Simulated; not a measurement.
# In8O14, a composed functional: a self-consistent calculation at fixed positions

Program: an electronic-structure code (development build), plane waves with its own PAW datasets. The cell is disordered. It was generated, and needn't be a real material.

## Input

Lengths are in Å, energies in eV and positions fractional. Keys for the starting density, mixing and convergence are left out.

```yaml
crystal:
  lattice:
    - [7.004163, 0.709079, -0.682521]
    - [0.032731, 6.846688, -0.288648]
    - [-0.492253, 1.015277, 6.947102]
  atoms:
    - { symbol: In, position: [0.113098, 0.383678, 0.978193] }
    - { symbol: In, position: [0.083052, 0.890147, 0.128598] }
    - { symbol: In, position: [0.877761, 0.750058, 0.72691] }
    - { symbol: In, position: [0.340871, 0.174552, 0.364031] }
    - { symbol: In, position: [0.72958, 0.21837, 0.606825] }
    - { symbol: In, position: [0.160905, 0.056855, 0.718764] }
    - { symbol: In, position: [0.898253, 0.536538, 0.366804] }
    - { symbol: In, position: [0.404547, 0.68241, 0.939328] }
    - { symbol: O, position: [0.762845, 0.578389, 0.012785] }
    - { symbol: O, position: [0.513102, 0.726172, 0.292179] }
    - { symbol: O, position: [0.512758, 0.948707, 0.697309] }
    - { symbol: O, position: [0.652378, 0.943645, 0.388561] }
    - { symbol: O, position: [0.404547, 0.59741, 0.508754] }
    - { symbol: O, position: [0.146185, 0.748236, 0.505875] }
    - { symbol: O, position: [0.94191, 0.04106, 0.399899] }
    - { symbol: O, position: [0.658319, 0.868266, 0.116277] }
    - { symbol: O, position: [0.761601, 0.068779, 0.953493] }
    - { symbol: O, position: [0.560962, 0.434007, 0.299953] }
    - { symbol: O, position: [0.23115, 0.543057, 0.275868] }
    - { symbol: O, position: [0.332932, 0.399813, 0.703391] }
    - { symbol: O, position: [0.616803, 0.360327, 0.931702] }
    - { symbol: O, position: [0.39423, 0.019049, 0.062484] }
kpoints:
  mp_grid: { grid: [3, 3, 3], shift: [0.0, 0.0, 0.5] }
magnetization:
  spin_polarized: false
scf:
  occupations: { method: fermi_dirac }
  lower_state_search: "off"
hamiltonian:
  pseudopotentials: { kind: paw }
  xc:
    exchange: { pbe: { weight: 1.0, kappa: 0.705, mu: 0.1898 } }
    correlation: { pbe: { weight: 1.0, beta: 0.0428 } }
basis:
  ecutwfc: 420
```

## Result

- Free energy: -52543.6511 eV per cell, -2388.3478 eV per atom (its zero depends on the PAW datasets)
- Energy extrapolated to zero smearing: -52543.3937 eV per cell
- Valence electrons: 188
- k-points at the start of the run: 14
- Spin: not polarised

Electrons near each atom are the smooth valence density's integral over a sphere (radii in Å: In 1.40, O 0.95). The spheres may overlap, only waves up to 11 Å⁻¹ are summed, and the values aren't ionic charges.

| Atom | Electrons |
|---|---|
| In 1 | 11.29 |
| In 2 | 11.21 |
| In 3 | 11.25 |
| In 4 | 11.20 |
| In 5 | 11.19 |
| In 6 | 11.29 |
| In 7 | 11.18 |
| In 8 | 11.18 |
| O 9 | 5.35 |
| O 10 | 5.26 |
| O 11 | 5.35 |
| O 12 | 5.27 |
| O 13 | 5.16 |
| O 14 | 5.32 |
| O 15 | 5.34 |
| O 16 | 5.21 |
| O 17 | 5.27 |
| O 18 | 5.33 |
| O 19 | 5.37 |
| O 20 | 5.29 |
| O 21 | 5.20 |
| O 22 | 5.35 |

Long-wave Fourier components of the smooth valence density, as its integral over the cell times exp(-iG·r), in electrons:

| h k l | d, Å | Re | Im |
|---|---|---|---|
| 1 0 0 | 6.937 | -3.99 | -4.97 |
| 0 0 1 | 6.908 | -0.33 | -4.43 |
| 0 1 0 | 6.762 | 4.12 | 10.8 |
| 1 0 -1 | 5.350 | 1.80 | -7.75 |
| 1 1 0 | 5.181 | 0.04 | 3.95 |
| 0 1 1 | 5.153 | 4.45 | 14.5 |
| 0 1 -1 | 4.565 | -9.98 | 0.29 |
| 1 -1 0 | 4.563 | 4.73 | -1.81 |
| 1 0 1 | 4.539 | -3.84 | 0.61 |
| 1 1 -1 | 4.204 | -1.08 | -16.9 |
| 1 -1 -1 | 4.188 | 3.81 | 7.68 |
| 1 1 1 | 4.087 | -5.83 | -4.53 |
| 1 -1 1 | 3.514 | 0.69 | 8.54 |
| 2 0 0 | 3.468 | -5.53 | 0.36 |

This state isn't known to be the ground state.
